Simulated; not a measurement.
# Ag2CaF8Hf, PBE: a self-consistent calculation at fixed positions

Program: an electronic-structure code (development build), plane waves with its own PAW datasets. The cell is a known structure type with other elements put in, then strained and with its atoms displaced. It was generated, and needn't be a real material.

## Input

Lengths are in Å, energies in eV and positions fractional. Keys for the starting density, mixing and convergence are left out.

```yaml
crystal:
  lattice:
    - [0.015342, 5.124065, -0.06755]
    - [5.084764, 0.015342, 0.004161]
    - [2.545766, 2.639318, -5.448563]
  atoms:
    - { symbol: Ag, position: [0.499307, 0.498388, 0.001349] }
    - { symbol: Ca, position: [0.999087, 0.989757, 0.006279] }
    - { symbol: F, position: [0.562004, 0.709636, 0.181037] }
    - { symbol: F, position: [0.314654, 0.740511, 0.822467] }
    - { symbol: F, position: [0.257558, 0.128564, 0.182295] }
    - { symbol: F, position: [0.857698, 0.44357, 0.829312] }
    - { symbol: F, position: [0.015804, 0.621757, 0.356861] }
    - { symbol: F, position: [0.394544, 0.369536, 0.637354] }
    - { symbol: F, position: [0.631276, 0.02355, 0.364006] }
    - { symbol: F, position: [0.970707, 0.997512, 0.636229] }
    - { symbol: Hf, position: [0.243196, 0.752916, 0.505251] }
    - { symbol: Ag, position: [0.762475, 0.262132, 0.489176] }
kpoints:
  mp_grid: { grid: [4, 4, 4], shift: [0.5, 0.5, 0.5] }
magnetization:
  spin_polarized: false
scf:
  occupations: { method: fermi_dirac }
  lower_state_search: "off"
hamiltonian:
  pseudopotentials: { kind: paw }
  xc: pbe
basis:
  ecutwfc: 420
```

## Result

- Free energy: -39190.2251 eV per cell, -3265.8521 eV per atom (its zero depends on the PAW datasets)
- Energy extrapolated to zero smearing: -39190.2251 eV per cell
- Valence electrons: 130
- k-points at the start of the run: 32
- Spin: not polarised

Electrons near each atom are the smooth valence density's integral over a sphere (radii in Å: Ag 1.40, Ca 1.40, F 0.96, Hf 1.40). The spheres may overlap, only waves up to 11 Å⁻¹ are summed, and the values aren't ionic charges.

| Atom | Electrons |
|---|---|
| Ag 1 | 19.30 |
| Ca 2 | 8.53 |
| F 3 | 6.81 |
| F 4 | 6.83 |
| F 5 | 6.83 |
| F 6 | 6.87 |
| F 7 | 6.84 |
| F 8 | 6.82 |
| F 9 | 6.82 |
| F 10 | 6.84 |
| Hf 11 | 24.23 |
| Ag 12 | 18.97 |

Long-wave Fourier components of the smooth valence density, as its integral over the cell times exp(-iG·r), in electrons:

| h k l | d, Å | Re | Im |
|---|---|---|---|
| 0 0 1 | 5.415 | -19.7 | -1.29 |
| 1 0 1 | 4.678 | -10.1 | 8.60 |
| 0 1 0 | 4.606 | -9.06 | 10.4 |
| 0 1 1 | 4.600 | -10.0 | -9.72 |
| 1 0 0 | 4.585 | -7.77 | -8.97 |
| 1 1 1 | 3.620 | -13.2 | 1.88 |
| 1 -1 0 | 3.598 | -13.0 | -1.40 |
| 1 1 2 | 3.034 | 47.0 | 0.28 |
| 1 -1 1 | 3.024 | 46.1 | 0.14 |
| 1 0 2 | 2.988 | -14.0 | 3.96 |
| 1 1 0 | 2.986 | 45.8 | -1.85 |
| 1 -1 -1 | 2.970 | 44.4 | 0.62 |
| 0 1 -1 | 2.946 | -12.1 | 5.14 |
| 0 1 2 | 2.941 | -11.8 | -5.26 |

This state isn't known to be the ground state.
